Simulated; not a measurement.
# Ba2CaMoO6, LDA: a self-consistent calculation at fixed positions

Program: an electronic-structure code (development build), plane waves with its own PAW datasets. The cell matches entry 1563078 of the Crystallography Open Database, at 0.995 times its volume per atom.

## Input

Lengths are in Å, energies in eV and positions fractional. Keys for the starting density, mixing and convergence are left out.

```yaml
crystal:
  lattice:
    - [0.0, 4.18300022, 4.18300022]
    - [4.18300022, 0.0, 4.18300022]
    - [4.18300022, 4.18300022, 0.0]
  atoms:
    - { symbol: Ba, position: [0.25, 0.25, 0.25] }
    - { symbol: Ba, position: [0.75, 0.75, 0.75] }
    - { symbol: Ca, position: [0.0, 0.0, 0.0] }
    - { symbol: Mo, position: [0.5, 0.5, 0.5] }
    - { symbol: O, position: [0.72814, 0.27186, 0.27186] }
    - { symbol: O, position: [0.27186, 0.72814, 0.27186] }
    - { symbol: O, position: [0.27186, 0.72814, 0.72814] }
    - { symbol: O, position: [0.72814, 0.27186, 0.72814] }
    - { symbol: O, position: [0.27186, 0.27186, 0.72814] }
    - { symbol: O, position: [0.72814, 0.72814, 0.27186] }
kpoints:
  mp_grid: { grid: [4, 4, 4], shift: [0.0, 0.0, 0.0] }
magnetization:
  spin_polarized: false
scf:
  occupations: { method: fermi_dirac }
  lower_state_search: "off"
hamiltonian:
  pseudopotentials: { kind: paw }
  xc: lda
basis:
  ecutwfc: 420
```

## Result

- Free energy: -21519.2762 eV per cell, -2151.9276 eV per atom (its zero depends on the PAW datasets)
- Energy extrapolated to zero smearing: -21519.2762 eV per cell
- Valence electrons: 80
- k-points at the start of the run: 8
- Spin: not polarised

Electrons near each atom are the smooth valence density's integral over a sphere (radii in Å: Ba 1.40, Ca 1.40, Mo 1.40, O 0.95). The spheres may overlap, only waves up to 11 Å⁻¹ are summed, and the values aren't ionic charges.

| Atom | Electrons |
|---|---|
| Ba 1 | 7.35 |
| Ba 2 | 7.35 |
| Ca 3 | 8.85 |
| Mo 4 | 13.91 |
| O 5 | 5.69 |
| O 6 | 5.69 |
| O 7 | 5.69 |
| O 8 | 5.69 |
| O 9 | 5.69 |
| O 10 | 5.69 |

Long-wave Fourier components of the smooth valence density, as its integral over the cell times exp(-iG·r), in electrons:

| h k l | d, Å | Re | Im |
|---|---|---|---|
| 0 0 1 | 4.830 | -7.37 | 0.00 |
| 0 1 0 | 4.830 | -7.37 | 0.00 |
| 1 0 0 | 4.830 | -7.37 | 0.00 |
| 1 1 1 | 4.830 | -7.37 | 0.00 |
| 0 1 1 | 4.183 | 16.9 | 0.00 |
| 1 0 1 | 4.183 | 16.9 | 0.00 |
| 1 1 0 | 4.183 | 16.9 | 0.00 |
| 0 1 -1 | 2.958 | 11.3 | 0.00 |
| 1 0 -1 | 2.958 | 11.3 | 0.00 |
| 1 1 2 | 2.958 | 11.3 | 0.00 |
| 1 -1 0 | 2.958 | 11.3 | 0.00 |
| 1 2 1 | 2.958 | 11.3 | 0.00 |
| 2 1 1 | 2.958 | 11.3 | 0.00 |
| 0 1 2 | 2.522 | -0.28 | 0.00 |

This state isn't known to be the ground state.
